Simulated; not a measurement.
# Ce2Li2, PBE +U: a self-consistent calculation at fixed positions

Program: an electronic-structure code (development build), plane waves with its own PAW datasets. The cell is a known structure type with other elements put in, at an estimated volume. It was generated, and needn't be a real material.

## Input

Lengths are in Å, energies in eV and positions fractional. Keys for the starting density, mixing and convergence are left out.

```yaml
crystal:
  lattice:
    - [0.0, 3.63235351, 3.63235351]
    - [3.63235351, 0.0, 3.63235351]
    - [3.63235351, 3.63235351, 0.0]
  atoms:
    - { symbol: Ce, position: [0.5, 0.5, 0.5] }
    - { symbol: Ce, position: [0.75, 0.75, 0.75] }
    - { symbol: Li, position: [0.0, 0.0, 0.0] }
    - { symbol: Li, position: [0.25, 0.25, 0.25] }
kpoints:
  mp_grid: { grid: [4, 4, 4], shift: [0.0, 0.0, 0.0] }
magnetization:
  spin_polarized: true
scf:
  occupations: { method: fermi_dirac }
hamiltonian:
  pseudopotentials: { kind: paw }
  xc: pbe
  hubbard:
    projectors: all-electron-ortho-atomic
    sites: [{ species: Ce, l: f, u_eff: 2.94 }]
basis:
  ecutwfc: 420
```

## Result

- Free energy: -13558.4394 eV per cell, -3389.6099 eV per atom (its zero depends on the PAW datasets)
- Energy extrapolated to zero smearing: -13558.3805 eV per cell
- Valence electrons: 30
- k-points at the start of the run: 8
- Spin: collinear
- Total spin moment of the cell: about 2.3 μB

Electrons near each atom are the smooth valence density's integral over a sphere (radii in Å: Ce 1.40, Li 1.40). The spheres may overlap, only waves up to 11 Å⁻¹ are summed, and the values aren't ionic charges. The spin moments are the program's own, from other spheres that don't overlap.

| Atom | Electrons | Spin moment, μB |
|---|---|---|
| Ce 1 | 9.52 | 1.08 |
| Ce 2 | 9.52 | 1.08 |
| Li 3 | 2.71 | 0.01 |
| Li 4 | 2.71 | 0.01 |

Long-wave Fourier components of the smooth valence density, as its integral over the cell times exp(-iG·r), in electrons:

| h k l | d, Å | Re | Im |
|---|---|---|---|
| 0 0 1 | 4.194 | -4.80 | 4.80 |
| 0 1 0 | 4.194 | -4.80 | 4.80 |
| 1 0 0 | 4.194 | -4.80 | 4.80 |
| 1 1 1 | 4.194 | -4.80 | -4.80 |
| 0 1 -1 | 2.568 | 10.1 | 0.00 |
| 1 0 -1 | 2.568 | 10.1 | 0.00 |
| 1 1 2 | 2.568 | 10.1 | 0.00 |
| 1 2 1 | 2.568 | 10.1 | 0.00 |
| 1 -1 0 | 2.568 | 10.1 | 0.00 |
| 2 1 1 | 2.568 | 10.1 | 0.00 |
| 0 1 2 | 2.190 | -0.64 | -0.64 |
| 0 2 1 | 2.190 | -0.64 | -0.64 |
| 1 0 2 | 2.190 | -0.64 | -0.64 |
| 1 1 -1 | 2.190 | -0.64 | 0.64 |

This state isn't known to be the ground state. An open f shell has many self-consistent states, and a run often ends in a higher one.
